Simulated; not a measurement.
# KF3V, a composed functional: a self-consistent calculation at fixed positions

Program: an electronic-structure code (development build), plane waves with its own PAW datasets. The cell is a known structure type with other elements put in, at an estimated volume. It was generated, and needn't be a real material.

## Input

Lengths are in Å, energies in eV and positions fractional. Keys for the starting density, mixing and convergence are left out.

```yaml
crystal:
  lattice:
    - [4.106915, 0.0, 0.0]
    - [0.0, 4.106915, 0.0]
    - [0.0, 0.0, 4.106915]
  atoms:
    - { symbol: K, position: [0.0, 0.0, 0.0] }
    - { symbol: F, position: [0.0, 0.5, 0.5] }
    - { symbol: F, position: [0.5, 0.0, 0.5] }
    - { symbol: F, position: [0.5, 0.5, 0.0] }
    - { symbol: V, position: [0.5, 0.5, 0.5], spin: 2.0 }
kpoints:
  mp_grid: { grid: [5, 5, 5], shift: [0, 0, 0] }
magnetization:
  spin_polarized: true
scf:
  occupations: { method: fermi_dirac }
hamiltonian:
  pseudopotentials: { kind: paw }
  xc:
    exchange: pbe
    correlation: pbe
    exx: { coeff: 0.294, omega: 0.267 }
basis:
  ecutwfc: 420
```

## Result

- Free energy: -6881.0800 eV per cell, -1376.2160 eV per atom (its zero depends on the PAW datasets)
- Energy extrapolated to zero smearing: -6881.0800 eV per cell
- Valence electrons: 43
- k-points at the start of the run: 10
- Spin: collinear
- Total spin moment of the cell: about 3.0 μB

Electrons near each atom are the smooth valence density's integral over a sphere (radii in Å: K 1.40, F 0.96, V 1.40). The spheres may overlap, only waves up to 11 Å⁻¹ are summed, and the values aren't ionic charges. The spin moments are the program's own, from other spheres that don't overlap.

| Atom | Electrons | Spin moment, μB |
|---|---|---|
| K 1 | 7.83 | 0.00 |
| F 2 | 6.79 | 0.03 |
| F 3 | 6.79 | 0.03 |
| F 4 | 6.79 | 0.03 |
| V 5 | 12.40 | 2.26 |

Long-wave Fourier components of the smooth valence density, as its integral over the cell times exp(-iG·r), in electrons:

| h k l | d, Å | Re | Im |
|---|---|---|---|
| 0 0 1 | 4.107 | -9.87 | 0.00 |
| 0 1 0 | 4.107 | -9.87 | 0.00 |
| 1 0 0 | 4.107 | -9.87 | 0.00 |
| 0 1 1 | 2.904 | 7.66 | 0.00 |
| 0 1 -1 | 2.904 | 7.66 | 0.00 |
| 1 0 1 | 2.904 | 7.66 | 0.00 |
| 1 0 -1 | 2.904 | 7.66 | 0.00 |
| 1 1 0 | 2.904 | 7.66 | 0.00 |
| 1 -1 0 | 2.904 | 7.66 | 0.00 |
| 1 1 1 | 2.371 | 11.1 | 0.00 |
| 1 1 -1 | 2.371 | 11.1 | 0.00 |
| 1 -1 1 | 2.371 | 11.1 | 0.00 |
| 1 -1 -1 | 2.371 | 11.1 | 0.00 |
| 0 0 2 | 2.054 | 21.5 | 0.00 |

This state isn't known to be the ground state.
